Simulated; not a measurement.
# Cr4S6, PBE: a self-consistent calculation at fixed positions

Program: an electronic-structure code (development build), plane waves with its own PAW datasets. The cell matches entry 9007441 of the Crystallography Open Database, at 1.027 times its volume per atom.

## Input

Lengths are in Å, energies in eV and positions fractional. Keys for the starting density, mixing and convergence are left out.

```yaml
crystal:
  lattice:
    - [2.995327, 5.188056, 0.0]
    - [-2.995327, 5.188056, 0.0]
    - [-2.995327, 1.729349, 5.616302]
  atoms:
    - { symbol: Cr, position: [0.5, 1.0, 0.5] }
    - { symbol: Cr, position: [0.0, 0.0, 0.0] }
    - { symbol: Cr, position: [0.3333, 0.3334, 0.9999] }
    - { symbol: Cr, position: [0.6667, 0.6666, 0.0001] }
    - { symbol: S, position: [0.5833, 0.1667, 0.75] }
    - { symbol: S, position: [0.25, 0.8333, 0.75] }
    - { symbol: S, position: [0.9167, 0.5, 0.75] }
    - { symbol: S, position: [0.4167, 0.8333, 0.25] }
    - { symbol: S, position: [0.75, 0.1667, 0.25] }
    - { symbol: S, position: [0.0833, 0.5, 0.25] }
kpoints:
  mp_grid: { grid: [4, 4, 3], shift: [0.0, 0.0, 0.5] }
magnetization:
  spin_polarized: false
scf:
  occupations: { method: fermi_dirac }
  lower_state_search: "off"
hamiltonian:
  pseudopotentials: { kind: paw }
  xc: pbe
basis:
  ecutwfc: 420
```

## Result

- Free energy: -18927.1059 eV per cell, -1892.7106 eV per atom (its zero depends on the PAW datasets)
- Energy extrapolated to zero smearing: -18926.7958 eV per cell
- Valence electrons: 92
- k-points at the start of the run: 26
- Spin: not polarised

Electrons near each atom are the smooth valence density's integral over a sphere (radii in Å: Cr 1.40, S 1.32). The spheres may overlap, only waves up to 11 Å⁻¹ are summed, and the values aren't ionic charges.

| Atom | Electrons |
|---|---|
| Cr 1 | 13.42 |
| Cr 2 | 13.33 |
| Cr 3 | 13.39 |
| Cr 4 | 13.39 |
| S 5 | 5.34 |
| S 6 | 5.34 |
| S 7 | 5.34 |
| S 8 | 5.34 |
| S 9 | 5.34 |
| S 10 | 5.34 |

Long-wave Fourier components of the smooth valence density, as its integral over the cell times exp(-iG·r), in electrons:

| h k l | d, Å | Re | Im |
|---|---|---|---|
| 0 0 1 | 5.616 | 24.4 | 0.00 |
| 0 1 1 | 4.958 | -11.8 | 0.00 |
| 1 0 0 | 4.958 | -11.8 | 0.00 |
| 1 1 0 | 4.958 | -11.8 | 0.00 |
| 1 1 1 | 4.418 | 11.3 | 0.00 |
| 0 1 0 | 4.418 | 11.3 | 0.00 |
| 1 0 -1 | 4.418 | 11.3 | 0.00 |
| 0 1 2 | 3.270 | 9.79 | 0.00 |
| 1 0 1 | 3.270 | 9.79 | 0.00 |
| 1 1 -1 | 3.270 | 9.79 | 0.00 |
| 1 2 1 | 2.995 | 29.6 | 0.00 |
| 1 -1 -1 | 2.995 | 29.6 | 0.00 |
| 2 1 0 | 2.995 | 29.6 | 0.00 |
| 1 0 -2 | 2.826 | -8.92 | 0.00 |

This state isn't known to be the ground state.
